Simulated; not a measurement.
# Cl16Sb2I6, r2SCAN: a self-consistent calculation at fixed positions

Program: an electronic-structure code (development build), plane waves with its own PAW datasets. The cell is strained, with displaced atoms. It was generated, and needn't be a real material.

## Input

Lengths are in Å, energies in eV and positions fractional. Keys for the starting density, mixing and convergence are left out.

```yaml
crystal:
  lattice:
    - [5.914069, -0.155724, -7.663566]
    - [0.937585, 6.966032, 0.014698]
    - [7.873032, 0.004321, 7.72746]
  atoms:
    - { symbol: Cl, position: [0.283377, 0.242154, 0.20324] }
    - { symbol: Cl, position: [0.796181, 0.22797, 0.734657] }
    - { symbol: Cl, position: [0.187983, 0.791954, 0.297684] }
    - { symbol: Cl, position: [0.707142, 0.801996, 0.792028] }
    - { symbol: Cl, position: [0.19577, 0.214981, 0.663862] }
    - { symbol: Cl, position: [0.633632, 0.240321, 0.175978] }
    - { symbol: Cl, position: [0.322102, 0.786008, 0.834681] }
    - { symbol: Cl, position: [0.797792, 0.747377, 0.363674] }
    - { symbol: Cl, position: [0.139301, 0.70469, 0.572725] }
    - { symbol: Cl, position: [0.652355, 0.70264, 0.068326] }
    - { symbol: Cl, position: [0.366293, 0.271664, 0.927336] }
    - { symbol: Cl, position: [0.852642, 0.292879, 0.433857] }
    - { symbol: Sb, position: [0.257442, 0.516726, 0.738647] }
    - { symbol: Sb, position: [0.731834, 0.513052, 0.251154] }
    - { symbol: I, position: [0.985639, 0.968373, 0.017085] }
    - { symbol: I, position: [0.492412, 0.002408, 0.496854] }
    - { symbol: I, position: [0.257165, 0.226963, 0.419234] }
    - { symbol: I, position: [0.718438, 0.222102, 0.915045] }
    - { symbol: I, position: [0.26686, 0.77613, 0.080384] }
    - { symbol: I, position: [0.765112, 0.758683, 0.597447] }
    - { symbol: Cl, position: [0.454065, 0.475688, 0.653991] }
    - { symbol: Cl, position: [0.986962, 0.456739, 0.14878] }
    - { symbol: Cl, position: [0.04184, 0.548176, 0.873997] }
    - { symbol: Cl, position: [0.53408, 0.496586, 0.338251] }
kpoints:
  mp_grid: { grid: [2, 3, 2], shift: [0.5, 0.5, 0.0] }
magnetization:
  spin_polarized: false
scf:
  occupations: { method: gaussian, width: 0.0244 }
  lower_state_search: "off"
hamiltonian:
  pseudopotentials: { kind: paw }
  xc: r2scan
basis:
  ecutwfc: 500
```

## Result

- Free energy: -75511.4905 eV per cell, -3146.3121 eV per atom (its zero depends on the PAW datasets)
- Energy extrapolated to zero smearing: -75511.4905 eV per cell
- Valence electrons: 244
- k-points at the start of the run: 6
- Spin: not polarised

Electrons near each atom are the smooth valence density's integral over a sphere (radii in Å: Cl 1.28, Sb 1.40, I 1.40). The spheres may overlap, only waves up to 11 Å⁻¹ are summed, and the values aren't ionic charges.

| Atom | Electrons |
|---|---|
| Cl 1 | 6.13 |
| Cl 2 | 6.28 |
| Cl 3 | 6.07 |
| Cl 4 | 6.22 |
| Cl 5 | 6.20 |
| Cl 6 | 6.23 |
| Cl 7 | 6.22 |
| Cl 8 | 6.34 |
| Cl 9 | 6.25 |
| Cl 10 | 6.23 |
| Cl 11 | 6.14 |
| Cl 12 | 6.17 |
| Sb 13 | 13.18 |
| Sb 14 | 13.25 |
| I 15 | 14.93 |
| I 16 | 15.01 |
| I 17 | 14.95 |
| I 18 | 15.04 |
| I 19 | 14.83 |
| I 20 | 15.02 |
| Cl 21 | 6.30 |
| Cl 22 | 6.08 |
| Cl 23 | 6.09 |
| Cl 24 | 6.32 |

Long-wave Fourier components of the smooth valence density, as its integral over the cell times exp(-iG·r), in electrons:

| h k l | d, Å | Re | Im |
|---|---|---|---|
| 0 0 1 | 10.893 | 0.56 | 0.07 |
| 1 0 0 | 9.585 | -7.82 | -1.38 |
| 1 0 -1 | 7.691 | 16.2 | 2.02 |
| 0 1 0 | 6.975 | -10.4 | 3.56 |
| 1 0 1 | 6.786 | 22.3 | 2.56 |
| 0 1 1 | 6.178 | -1.24 | 4.49 |
| 1 1 0 | 5.856 | -1.52 | 8.29 |
| 0 1 -1 | 5.611 | 5.68 | 0.93 |
| 0 0 2 | 5.446 | 8.89 | -2.04 |
| 1 -1 0 | 5.446 | 2.27 | -10.5 |
| 1 -1 -1 | 5.201 | 17.1 | 5.46 |
| 1 1 1 | 5.184 | 21.7 | 4.44 |
| 1 1 -1 | 5.133 | 83.7 | 5.51 |
| 1 0 -2 | 5.013 | 8.24 | 3.87 |

This state isn't known to be the ground state.
